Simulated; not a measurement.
# LaBi, PBEsol with spin-orbit coupling: a self-consistent calculation at fixed positions

Program: an electronic-structure code (development build), plane waves with its own PAW datasets. The cell is a known structure type with other elements put in, at an estimated volume. It was generated, and needn't be a real material.

## Input

Lengths are in Å, energies in eV and positions fractional. Keys for the starting density, mixing and convergence are left out.

```yaml
crystal:
  lattice:
    - [0.0, 3.222043, 3.222043]
    - [3.222043, 0.0, 3.222043]
    - [3.222043, 3.222043, 0.0]
  atoms:
    - { symbol: La, position: [0.0, 0.0, 0.0] }
    - { symbol: Bi, position: [0.5, 0.5, 0.5] }
kpoints:
  mp_grid: { grid: [5, 5, 5], shift: [0.0, 0.0, 0.0] }
magnetization:
  noncollinear: true
  spin_orbit: true
scf:
  occupations: { method: fermi_dirac, width: 0.1017 }
hamiltonian:
  pseudopotentials: { kind: paw_fr }
  xc: pbesol
basis:
  ecutwfc: 420
```

## Result

- Free energy: -18451.4997 eV per cell, -9225.7498 eV per atom (its zero depends on the PAW datasets)
- Energy extrapolated to zero smearing: -18451.4900 eV per cell
- Valence electrons: 26
- k-points at the start of the run: 10
- Spin: spinor wavefunctions, with every site's spin moment under 0.01 μB

Electrons near each atom are the smooth valence density's integral over a sphere (radii in Å: La 1.40, Bi 1.40). The spheres may overlap, only waves up to 11 Å⁻¹ are summed, and the values aren't ionic charges.

| Atom | Electrons |
|---|---|
| La 1 | 8.21 |
| Bi 2 | 13.13 |

Long-wave Fourier components of the smooth valence density, as its integral over the cell times exp(-iG·r), in electrons:

| h k l | d, Å | Re | Im |
|---|---|---|---|
| 0 0 1 | 3.720 | -4.32 | 0.00 |
| 0 1 0 | 3.720 | -4.32 | 0.00 |
| 1 0 0 | 3.720 | -4.32 | 0.00 |
| 1 1 1 | 3.720 | -4.32 | 0.00 |
| 0 1 1 | 3.222 | 13.0 | 0.00 |
| 1 0 1 | 3.222 | 13.0 | 0.00 |
| 1 1 0 | 3.222 | 13.0 | 0.00 |
| 0 1 -1 | 2.278 | 7.63 | 0.00 |
| 1 0 -1 | 2.278 | 7.63 | 0.00 |
| 1 1 2 | 2.278 | 7.63 | 0.00 |
| 1 -1 0 | 2.278 | 7.63 | 0.00 |
| 1 2 1 | 2.278 | 7.63 | 0.00 |
| 2 1 1 | 2.278 | 7.63 | 0.00 |
| 0 1 2 | 1.943 | -2.74 | 0.00 |

This state isn't known to be the ground state.
